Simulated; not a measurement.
# Ba2Ni2F8, r2SCAN: a self-consistent calculation at fixed positions

Program: an electronic-structure code (development build), plane waves with its own PAW datasets. The cell is strained, with displaced atoms. It was generated, and needn't be a real material.

## Input

Lengths are in Å, energies in eV and positions fractional. Keys for the starting density, mixing and convergence are left out.

```yaml
crystal:
  lattice:
    - [4.157326, 0.033471, -0.058346]
    - [2.020349, -7.275334, -0.027382]
    - [0.081475, 0.001436, -5.781468]
  atoms:
    - { symbol: Ba, position: [0.138472, 0.713616, 0.242655] }
    - { symbol: Ba, position: [0.836275, 0.291049, 0.746593] }
    - { symbol: Ni, position: [0.424542, 0.169724, 0.278329] }
    - { symbol: Ni, position: [0.587855, 0.813781, 0.777279] }
    - { symbol: F, position: [0.323198, 0.390686, 0.479513] }
    - { symbol: F, position: [0.711024, 0.613697, 0.985548] }
    - { symbol: F, position: [0.345454, 0.329688, 0.011515] }
    - { symbol: F, position: [0.667186, 0.658254, 0.514763] }
    - { symbol: F, position: [0.529374, 0.960721, 0.085286] }
    - { symbol: F, position: [0.475607, 0.050277, 0.603434] }
    - { symbol: F, position: [0.925623, 0.168348, 0.294826] }
    - { symbol: F, position: [0.082438, 0.838978, 0.797738] }
kpoints:
  mp_grid: { grid: [5, 3, 3], shift: [0.0, 0.0, 0.5] }
magnetization:
  spin_polarized: false
scf:
  occupations: { method: cold, width: 0.0567 }
  lower_state_search: "off"
hamiltonian:
  pseudopotentials: { kind: paw }
  xc: r2scan
basis:
  ecutwfc: 500
```

## Result

- Free energy: -30109.6989 eV per cell, -2509.1416 eV per atom (its zero depends on the PAW datasets)
- Energy extrapolated to zero smearing: -30109.6998 eV per cell
- Valence electrons: 112
- k-points at the start of the run: 23
- Spin: not polarised

Electrons near each atom are the smooth valence density's integral over a sphere (radii in Å: Ba 1.40, Ni 1.38, F 0.96). The spheres may overlap, only waves up to 11 Å⁻¹ are summed, and the values aren't ionic charges.

| Atom | Electrons |
|---|---|
| Ba 1 | 7.32 |
| Ba 2 | 7.33 |
| Ni 3 | 17.79 |
| Ni 4 | 17.83 |
| F 5 | 6.74 |
| F 6 | 6.76 |
| F 7 | 6.76 |
| F 8 | 6.76 |
| F 9 | 6.74 |
| F 10 | 6.72 |
| F 11 | 6.72 |
| F 12 | 6.72 |

Long-wave Fourier components of the smooth valence density, as its integral over the cell times exp(-iG·r), in electrons:

| h k l | d, Å | Re | Im |
|---|---|---|---|
| 0 1 0 | 7.291 | 13.5 | 0.05 |
| 0 0 1 | 5.780 | 0.63 | 0.53 |
| 0 1 -1 | 4.530 | 27.2 | 9.29 |
| 0 1 1 | 4.529 | -25.5 | 7.82 |
| 1 0 0 | 4.014 | -32.1 | 2.13 |
| 1 1 0 | 3.980 | -29.3 | 0.74 |
| 0 2 0 | 3.646 | -25.4 | -2.51 |
| 1 0 1 | 3.340 | -15.2 | 2.64 |
| 1 1 1 | 3.320 | 16.1 | -2.16 |
| 1 0 -1 | 3.256 | 16.3 | 3.68 |
| 1 1 -1 | 3.237 | -18.5 | -2.53 |
| 1 -1 0 | 3.184 | 6.12 | -2.81 |
| 1 2 0 | 3.134 | 8.09 | -0.10 |
| 0 2 -1 | 3.084 | 27.7 | 11.7 |

This state isn't known to be the ground state.
